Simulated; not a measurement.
# Cl6Si2, a composed functional: a self-consistent calculation at fixed positions

Program: an electronic-structure code (development build), plane waves with its own PAW datasets. The cell is a known structure type with other elements put in, at an estimated volume. It was generated, and needn't be a real material.

## Input

Lengths are in Å, energies in eV and positions fractional. Keys for the starting density, mixing and convergence are left out.

```yaml
crystal:
  lattice:
    - [3.10732, 5.358764, 0.0]
    - [3.10732, -5.358764, 0.0]
    - [2.230438, 0.0, -6.670728]
  atoms:
    - { symbol: Cl, position: [0.7416, 0.7416, 0.7428] }
    - { symbol: Cl, position: [0.2584, 0.2584, 0.2572] }
    - { symbol: Cl, position: [0.42083, 0.10837, 0.7701] }
    - { symbol: Cl, position: [0.89163, 0.57917, 0.2299] }
    - { symbol: Cl, position: [0.57917, 0.89163, 0.2299] }
    - { symbol: Cl, position: [0.10837, 0.42083, 0.7701] }
    - { symbol: Si, position: [0.4523, 0.4523, 0.6622] }
    - { symbol: Si, position: [0.5477, 0.5477, 0.3378] }
kpoints:
  mp_grid: { grid: [4, 4, 3], shift: [0.5, 0.5, 0.5] }
magnetization:
  spin_polarized: false
scf:
  occupations: { method: fermi_dirac }
  lower_state_search: "off"
hamiltonian:
  pseudopotentials: { kind: paw }
  xc: { exchange: r2scan, correlation: pbesol }
basis:
  ecutwfc: 500
```

## Result

- Free energy: -7812.5056 eV per cell, -976.5632 eV per atom (its zero depends on the PAW datasets)
- Energy extrapolated to zero smearing: -7812.5056 eV per cell
- Valence electrons: 50
- k-points at the start of the run: 16
- Spin: not polarised

Electrons near each atom are the smooth valence density's integral over a sphere (radii in Å: Cl 1.28, Si 1.40). The spheres may overlap, only waves up to 11 Å⁻¹ are summed, and the values aren't ionic charges.

| Atom | Electrons |
|---|---|
| Cl 1 | 6.32 |
| Cl 2 | 6.32 |
| Cl 3 | 6.32 |
| Cl 4 | 6.32 |
| Cl 5 | 6.32 |
| Cl 6 | 6.32 |
| Si 7 | 4.32 |
| Si 8 | 4.32 |

Long-wave Fourier components of the smooth valence density, as its integral over the cell times exp(-iG·r), in electrons:

| h k l | d, Å | Re | Im |
|---|---|---|---|
| 0 0 1 | 6.671 | -0.61 | 0.00 |
| 1 -1 0 | 5.359 | 7.62 | 0.00 |
| 0 1 0 | 5.165 | -6.31 | 0.00 |
| 1 0 0 | 5.165 | -6.31 | 0.00 |
| 0 1 1 | 4.776 | 4.32 | 0.00 |
| 1 0 1 | 4.776 | 4.32 | 0.00 |
| 1 -1 1 | 4.178 | -3.35 | 0.00 |
| 1 -1 -1 | 4.178 | -3.35 | 0.00 |
| 0 1 -1 | 3.625 | -0.16 | 0.00 |
| 1 0 -1 | 3.625 | -0.16 | 0.00 |
| 0 0 2 | 3.335 | -24.2 | 0.00 |
| 0 1 2 | 3.242 | 4.33 | 0.00 |
| 1 0 2 | 3.242 | 4.33 | 0.00 |
| 1 1 1 | 3.081 | -5.32 | 0.00 |

This state isn't known to be the ground state.
